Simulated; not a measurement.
# Ge2Cu2P2O2, r2SCAN with spin-orbit coupling: a self-consistent calculation at fixed positions

Program: an electronic-structure code (development build), plane waves with its own PAW datasets. The cell is a known structure type with other elements put in, at an estimated volume. It was generated, and needn't be a real material.

## Input

Lengths are in Å, energies in eV and positions fractional. Keys for the starting density, mixing and convergence are left out.

```yaml
crystal:
  lattice:
    - [3.659054, 0.0, 0.0]
    - [0.0, 3.659054, 0.0]
    - [0.0, 0.0, 7.958446]
  atoms:
    - { symbol: Ge, position: [0.25, 0.25, 0.66522] }
    - { symbol: Ge, position: [0.75, 0.75, 0.33478] }
    - { symbol: Cu, position: [0.75, 0.25, 0.0] }
    - { symbol: Cu, position: [0.25, 0.75, 0.0] }
    - { symbol: P, position: [0.25, 0.25, 0.1782] }
    - { symbol: P, position: [0.75, 0.75, 0.8218] }
    - { symbol: O, position: [0.75, 0.25, 0.5] }
    - { symbol: O, position: [0.25, 0.75, 0.5] }
kpoints:
  mp_grid: { grid: [5, 5, 3], shift: [0.5, 0.5, 0.5] }
magnetization:
  noncollinear: true
  spin_orbit: true
scf:
  occupations: { method: cold, width: 0.1489 }
hamiltonian:
  pseudopotentials: { kind: paw_fr }
  xc: r2scan
basis:
  ecutwfc: 500
```

## Result

- Free energy: -24509.6762 eV per cell, -3063.7095 eV per atom (its zero depends on the PAW datasets)
- Energy extrapolated to zero smearing: -24509.6692 eV per cell
- Valence electrons: 88
- k-points at the start of the run: 12
- Spin: spinor wavefunctions, with every site's spin moment under 0.01 μB

Electrons near each atom are the smooth valence density's integral over a sphere (radii in Å: Ge 1.40, Cu 1.40, P 1.39, O 0.95). The spheres may overlap, only waves up to 11 Å⁻¹ are summed, and the values aren't ionic charges.

| Atom | Electrons |
|---|---|
| Ge 1 | 12.63 |
| Ge 2 | 12.63 |
| Cu 3 | 19.12 |
| Cu 4 | 19.12 |
| P 5 | 4.64 |
| P 6 | 4.64 |
| O 7 | 5.57 |
| O 8 | 5.57 |

Long-wave Fourier components of the smooth valence density, as its integral over the cell times exp(-iG·r), in electrons:

| h k l | d, Å | Re | Im |
|---|---|---|---|
| 0 0 1 | 7.958 | 15.3 | 0.00 |
| 0 0 2 | 3.979 | 28.5 | 0.00 |
| 0 1 1 | 3.325 | 13.6 | 0.00 |
| 0 1 -1 | 3.325 | -13.6 | 0.00 |
| 1 0 1 | 3.325 | 13.6 | 0.00 |
| 1 0 -1 | 3.325 | -13.6 | 0.00 |
| 0 1 2 | 2.693 | -17.7 | 0.00 |
| 0 1 -2 | 2.693 | 17.7 | 0.00 |
| 1 0 2 | 2.693 | -17.7 | 0.00 |
| 1 0 -2 | 2.693 | 17.7 | 0.00 |
| 0 0 3 | 2.653 | 34.5 | 0.00 |
| 1 1 0 | 2.587 | 15.1 | 0.00 |
| 1 -1 0 | 2.587 | -15.1 | 0.00 |
| 1 1 1 | 2.461 | 26.2 | 0.00 |

This state isn't known to be the ground state.
